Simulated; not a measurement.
# In2Te4K2, r2SCAN: a self-consistent calculation at fixed positions

Program: an electronic-structure code (development build), plane waves with its own PAW datasets. The cell is a known structure type with other elements put in, at an estimated volume, with no exact symmetry. It was generated, and needn't be a real material.

## Input

Lengths are in Å, energies in eV and positions fractional. Keys for the starting density, mixing and convergence are left out.

```yaml
crystal:
  lattice:
    - [-4.14803566, 4.17825154, 3.65263415]
    - [4.14576863, -4.14199288, 3.60821873]
    - [4.15297126, 4.14692948, -3.61083164]
  atoms:
    - { symbol: In, position: [0.763591, 0.30581, 0.540236] }
    - { symbol: In, position: [0.240421, 0.730608, 0.499101] }
    - { symbol: Te, position: [0.64672, 0.158802, 0.878632] }
    - { symbol: Te, position: [0.164643, 0.315985, 0.46512] }
    - { symbol: Te, position: [0.340251, 0.843498, 0.165806] }
    - { symbol: Te, position: [0.784589, 0.628412, 0.498354] }
    - { symbol: K, position: [0.251938, 0.280331, 0.029728] }
    - { symbol: K, position: [0.717835, 0.749307, 0.971925] }
kpoints:
  mp_grid: { grid: [4, 4, 3], shift: [0.0, 0.5, 0.0] }
magnetization:
  spin_polarized: false
scf:
  occupations: { method: fermi_dirac }
  lower_state_search: "off"
hamiltonian:
  pseudopotentials: { kind: paw }
  xc: r2scan
basis:
  ecutwfc: 500
```

## Result

- Free energy: -42292.4451 eV per cell, -5286.5556 eV per atom (its zero depends on the PAW datasets)
- Energy extrapolated to zero smearing: -42292.4450 eV per cell
- Valence electrons: 108
- k-points at the start of the run: 24
- Spin: not polarised

Electrons near each atom are the smooth valence density's integral over a sphere (radii in Å: In 1.40, Te 1.40, K 1.40). The spheres may overlap, only waves up to 11 Å⁻¹ are summed, and the values aren't ionic charges.

| Atom | Electrons |
|---|---|
| In 1 | 11.70 |
| In 2 | 11.51 |
| Te 3 | 14.17 |
| Te 4 | 14.25 |
| Te 5 | 14.19 |
| Te 6 | 14.45 |
| K 7 | 7.87 |
| K 8 | 7.86 |

Long-wave Fourier components of the smooth valence density, as the integral over the cell of the density times exp(-iG·r), in electrons:

| h k l | d, Å | Re | Im |
|---|---|---|---|
| 0 0 1 | 5.881 | -17.2 | -2.90 |
| 1 -1 0 | 5.874 | -18.7 | -0.95 |
| 1 0 0 | 5.499 | -5.60 | 0.74 |
| 1 0 -1 | 5.466 | 2.74 | 1.32 |
| 0 1 0 | 5.463 | -6.29 | -2.00 |
| 0 1 -1 | 5.445 | 12.2 | -0.17 |
| 1 -1 1 | 4.162 | 5.65 | 2.06 |
| 1 -1 -1 | 4.149 | -0.45 | 5.53 |
| 1 1 -1 | 3.630 | 12.5 | 8.19 |
| 1 0 1 | 3.324 | -35.9 | -0.42 |
| 2 -1 0 | 3.322 | 32.1 | 3.75 |
| 0 1 1 | 3.313 | 32.0 | -1.35 |
| 2 -1 -1 | 3.312 | -27.5 | -2.34 |
| 1 0 -2 | 3.302 | 21.4 | 5.35 |

This state isn't known to be the ground state.
